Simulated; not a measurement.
# Rb2I6Al, LDA with spin-orbit coupling: a self-consistent calculation at fixed positions

Program: an electronic-structure code (development build), plane waves with its own PAW datasets. The cell is a known structure type with other elements put in, then strained and with its atoms displaced. It was generated, and needn't be a real material.

## Input

Lengths are in Å, energies in eV and positions fractional. Keys for the starting density, mixing and convergence are left out.

```yaml
crystal:
  lattice:
    - [-0.002599, 5.652869, 5.650046]
    - [5.654947, -0.003439, 5.650886]
    - [5.65551, 5.654272, -0.004002]
  atoms:
    - { symbol: Rb, position: [0.244297, 0.250279, 0.250406] }
    - { symbol: Rb, position: [0.749373, 0.756443, 0.748511] }
    - { symbol: I, position: [0.238428, 0.23756, 0.764722] }
    - { symbol: I, position: [0.770381, 0.754834, 0.231643] }
    - { symbol: I, position: [0.748604, 0.253632, 0.238638] }
    - { symbol: I, position: [0.238839, 0.763937, 0.761633] }
    - { symbol: I, position: [0.245397, 0.755152, 0.244462] }
    - { symbol: I, position: [0.754067, 0.232197, 0.763247] }
    - { symbol: Al, position: [0.007408, 0.994762, 0.001801] }
kpoints:
  mp_grid: { grid: [3, 3, 3], shift: [0.5, 0.5, 0.5] }
magnetization:
  noncollinear: true
  spin_orbit: true
scf:
  occupations: { method: fermi_dirac }
hamiltonian:
  pseudopotentials: { kind: paw_fr }
  xc: lda
basis:
  ecutwfc: 420
```

## Result

- Free energy: -51016.4207 eV per cell, -5668.4912 eV per atom (its zero depends on the PAW datasets)
- Energy extrapolated to zero smearing: -51016.3273 eV per cell
- Valence electrons: 123
- k-points at the start of the run: 14
- Spin: spinor wavefunctions, with every site's spin moment under 0.01 μB

Electrons near each atom are the smooth valence density's integral over a sphere (radii in Å: Rb 1.40, I 1.40, Al 1.40). The spheres may overlap, only waves up to 11 Å⁻¹ are summed, and the values aren't ionic charges.

| Atom | Electrons |
|---|---|
| Rb 1 | 7.43 |
| Rb 2 | 7.43 |
| I 3 | 15.11 |
| I 4 | 15.10 |
| I 5 | 15.08 |
| I 6 | 15.11 |
| I 7 | 15.10 |
| I 8 | 15.09 |
| Al 9 | 2.03 |

Long-wave Fourier components of the smooth valence density, as its integral over the cell times exp(-iG·r), in electrons:

| h k l | d, Å | Re | Im |
|---|---|---|---|
| 0 0 1 | 6.532 | 9.01 | -0.04 |
| 0 1 0 | 6.531 | 7.08 | 0.12 |
| 1 0 0 | 6.530 | 7.01 | -0.12 |
| 1 1 1 | 6.526 | 5.77 | -0.07 |
| 0 1 1 | 5.657 | 17.1 | 3.36 |
| 1 0 1 | 5.655 | 17.0 | 0.86 |
| 1 1 0 | 5.652 | 17.2 | 0.84 |
| 1 -1 0 | 4.000 | -12.6 | -2.32 |
| 0 1 -1 | 4.000 | -12.3 | -3.45 |
| 1 0 -1 | 3.999 | -12.1 | 0.74 |
| 1 1 2 | 3.999 | -12.5 | 1.09 |
| 1 2 1 | 3.997 | -12.6 | 2.20 |
| 2 1 1 | 3.996 | -12.5 | 0.75 |
| 1 -1 -1 | 3.411 | 1.92 | -0.59 |

This state isn't known to be the ground state.
